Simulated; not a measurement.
# Tl4Ti4P4S20, a composed functional: a self-consistent calculation at fixed positions

Program: an electronic-structure code (development build), plane waves with its own PAW datasets. The cell is a crystal's, with a point defect. It was generated, and needn't be a real material.

## Input

Lengths are in Å, energies in eV and positions fractional. Keys for the starting density, mixing and convergence are left out.

```yaml
crystal:
  lattice:
    - [7.199058, 2.460852, -8.289545]
    - [-0.233392, 6.788227, 0.005631]
    - [4.914802, -2.46666, 8.319211]
  atoms:
    - { symbol: Tl, position: [0.36342, 0.324017, 0.911742] }
    - { symbol: Tl, position: [0.859543, 0.318335, 0.40686] }
    - { symbol: Tl, position: [0.137551, 0.682353, 0.589504] }
    - { symbol: Tl, position: [0.635131, 0.693514, 0.092456] }
    - { symbol: Ti, position: [0.246669, 0.277636, 0.250175] }
    - { symbol: Ti, position: [0.75133, 0.276596, 0.754038] }
    - { symbol: Ti, position: [0.247407, 0.732751, 0.243421] }
    - { symbol: Ti, position: [0.752512, 0.725494, 0.74907] }
    - { symbol: P, position: [0.224944, 0.105967, 0.493828] }
    - { symbol: P, position: [0.724913, 0.095228, 0.99786] }
    - { symbol: P, position: [0.279761, 0.900425, 0.006093] }
    - { symbol: S, position: [0.771884, 0.892501, 0.498313] }
    - { symbol: S, position: [0.109687, 0.059799, 0.285558] }
    - { symbol: P, position: [0.615326, 0.061534, 0.786894] }
    - { symbol: S, position: [0.391608, 0.945976, 0.217226] }
    - { symbol: S, position: [0.892374, 0.935506, 0.718149] }
    - { symbol: S, position: [0.097944, 0.547651, 0.2303] }
    - { symbol: S, position: [0.600204, 0.548253, 0.729473] }
    - { symbol: S, position: [0.403454, 0.453121, 0.267118] }
    - { symbol: S, position: [0.898888, 0.461369, 0.764319] }
    - { symbol: S, position: [0.335761, 0.307614, 0.513569] }
    - { symbol: S, position: [0.831207, 0.313967, 0.012758] }
    - { symbol: S, position: [0.170762, 0.686497, 0.994644] }
    - { symbol: S, position: [0.666201, 0.686316, 0.489498] }
    - { symbol: S, position: [0.161477, 0.168567, 0.993431] }
    - { symbol: S, position: [0.664325, 0.165348, 0.493815] }
    - { symbol: S, position: [0.336403, 0.836301, 0.502893] }
    - { symbol: S, position: [0.832771, 0.835815, 0.004543] }
    - { symbol: S, position: [0.135409, 0.178553, 0.639783] }
    - { symbol: S, position: [0.637274, 0.187634, 0.142485] }
    - { symbol: S, position: [0.364138, 0.817692, 0.859947] }
    - { symbol: S, position: [0.868456, 0.813048, 0.366538] }
kpoints:
  mp_grid: { grid: [2, 3, 2], shift: [0.0, 0.0, 0.0] }
magnetization:
  spin_polarized: false
scf:
  occupations: { method: cold, width: 0.1683 }
  lower_state_search: "off"
hamiltonian:
  pseudopotentials: { kind: paw }
  xc:
    exchange: { pbe: { weight: 1.0, kappa: 0.622, mu: 0.1924 } }
    correlation: { pbe: { weight: 1.0, beta: 0.0736 } }
total_charge: -2
basis:
  ecutwfc: 420
```

## Result

- Free energy: -76391.4476 eV per cell, -2387.2327 eV per atom (its zero depends on the PAW datasets)
- Energy extrapolated to zero smearing: -76391.4330 eV per cell
- Valence electrons: 242
- k-points at the start of the run: 8
- Spin: not polarised

Electrons near each atom are the smooth valence density's integral over a sphere (radii in Å: Tl 1.40, Ti 1.40, P 1.39, S 1.32). The spheres may overlap, only waves up to 11 Å⁻¹ are summed, and the values aren't ionic charges.

| Atom | Electrons |
|---|---|
| Tl 1 | 11.17 |
| Tl 2 | 11.19 |
| Tl 3 | 11.18 |
| Tl 4 | 11.18 |
| Ti 5 | 11.44 |
| Ti 6 | 11.45 |
| Ti 7 | 11.48 |
| Ti 8 | 11.61 |
| P 9 | 6.13 |
| P 10 | 6.19 |
| P 11 | 6.01 |
| S 12 | 6.40 |
| S 13 | 5.62 |
| P 14 | 4.92 |
| S 15 | 5.60 |
| S 16 | 5.48 |
| S 17 | 5.48 |
| S 18 | 5.48 |
| S 19 | 5.43 |
| S 20 | 5.52 |
| S 21 | 5.60 |
| S 22 | 5.56 |
| S 23 | 5.58 |
| S 24 | 5.57 |
| S 25 | 5.53 |
| S 26 | 5.53 |
| S 27 | 5.56 |
| S 28 | 5.67 |
| S 29 | 5.51 |
| S 30 | 5.56 |
| S 31 | 5.56 |
| S 32 | 5.58 |

Long-wave Fourier components of the smooth valence density, as its integral over the cell times exp(-iG·r), in electrons:

| h k l | d, Å | Re | Im |
|---|---|---|---|
| 1 0 0 | 10.457 | 0.91 | 0.86 |
| 0 0 1 | 9.118 | -0.65 | -1.81 |
| 1 0 -1 | 8.309 | 19.0 | -2.37 |
| 0 1 0 | 6.510 | -1.95 | 1.71 |
| 1 1 -1 | 6.019 | -0.25 | -0.60 |
| 1 0 1 | 5.991 | -49.9 | -0.47 |
| 0 1 -1 | 5.924 | 0.03 | 1.15 |
| 1 1 0 | 5.833 | -0.54 | 0.06 |
| 2 0 -1 | 5.328 | 2.45 | 0.58 |
| 1 -1 0 | 5.264 | 1.35 | 0.09 |
| 2 0 0 | 5.229 | -70.9 | 0.80 |
| 0 1 1 | 4.836 | -1.46 | -1.92 |
| 1 0 -2 | 4.774 | 0.05 | 0.40 |
| 2 1 -1 | 4.714 | 1.03 | -0.31 |

This state isn't known to be the ground state.
